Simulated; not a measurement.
# GdAg2Si2, a composed functional: a self-consistent calculation at fixed positions

Program: an electronic-structure code (development build), plane waves with its own PAW datasets. The cell is a known structure type with other elements put in, at an estimated volume. It was generated, and needn't be a real material.

## Input

Lengths are in Å, energies in eV and positions fractional. Keys for the starting density, mixing and convergence are left out.

```yaml
crystal:
  lattice:
    - [0.0, 4.18534461, 0.0]
    - [4.18534461, 0.0, 0.0]
    - [2.0926728, 2.0926728, -5.27738851]
  atoms:
    - { symbol: Gd, position: [0.0, 0.0, 0.0], spin: 7.0 }
    - { symbol: Ag, position: [0.75, 0.25, 0.5] }
    - { symbol: Ag, position: [0.25, 0.75, 0.5] }
    - { symbol: Si, position: [0.378, 0.378, 0.244] }
    - { symbol: Si, position: [0.622, 0.622, 0.756] }
kpoints:
  mp_grid: { grid: [3, 3, 2], shift: [0, 0, 0] }
magnetization:
  spin_polarized: true
scf:
  occupations: { method: fermi_dirac, width: 0.1217 }
hamiltonian:
  pseudopotentials: { kind: paw }
  xc: { preset: r2scan0, exx: 0.085 }
basis:
  ecutwfc: 500
```

## Result

The hybrid ran on the mesh above. Its free energy and density were then corrected to a 5×5×4 mesh, by adding the change that an r2SCAN run showed between the two meshes.

- Free energy: -25832.7085 eV per cell, -5166.5417 eV per atom (its zero depends on the PAW datasets)
- Valence electrons: 64
- k-points at the start of the run: 8
- Spin: collinear
- Total spin moment of the cell: about 7.2 μB

Electrons near each atom are the smooth valence density's integral over a sphere (radii in Å: Gd 1.40, Ag 1.40, Si 1.40). The spheres may overlap, only waves up to 11 Å⁻¹ are summed, and the values aren't ionic charges. The spin moments are the program's own, from other spheres that don't overlap.

| Atom | Electrons | Spin moment, μB |
|---|---|---|
| Gd 1 | 15.59 | 7.13 |
| Ag 2 | 18.43 | -0.01 |
| Ag 3 | 18.43 | -0.01 |
| Si 4 | 3.52 | -0.04 |
| Si 5 | 3.52 | -0.04 |

Long-wave Fourier components of the smooth valence density, as its integral over the cell times exp(-iG·r), in electrons:

| h k l | d, Å | Re | Im |
|---|---|---|---|
| 0 0 1 | 5.277 | -18.1 | 0.00 |
| 0 1 0 | 3.891 | 9.75 | 0.00 |
| 0 1 1 | 3.891 | 9.76 | 0.00 |
| 1 0 0 | 3.891 | 9.75 | 0.00 |
| 1 0 1 | 3.891 | 9.76 | 0.00 |
| 1 1 1 | 2.959 | -12.8 | 0.00 |
| 1 -1 0 | 2.959 | -12.9 | 0.00 |
| 0 1 2 | 2.693 | 10.3 | 0.00 |
| 0 1 -1 | 2.693 | 10.3 | 0.00 |
| 1 0 2 | 2.693 | 10.3 | 0.00 |
| 1 0 -1 | 2.693 | 10.3 | 0.00 |
| 0 0 2 | 2.639 | 30.5 | 0.00 |
| 1 1 2 | 2.581 | 31.3 | 0.00 |
| 1 1 0 | 2.581 | 31.3 | 0.00 |

This state isn't known to be the ground state.
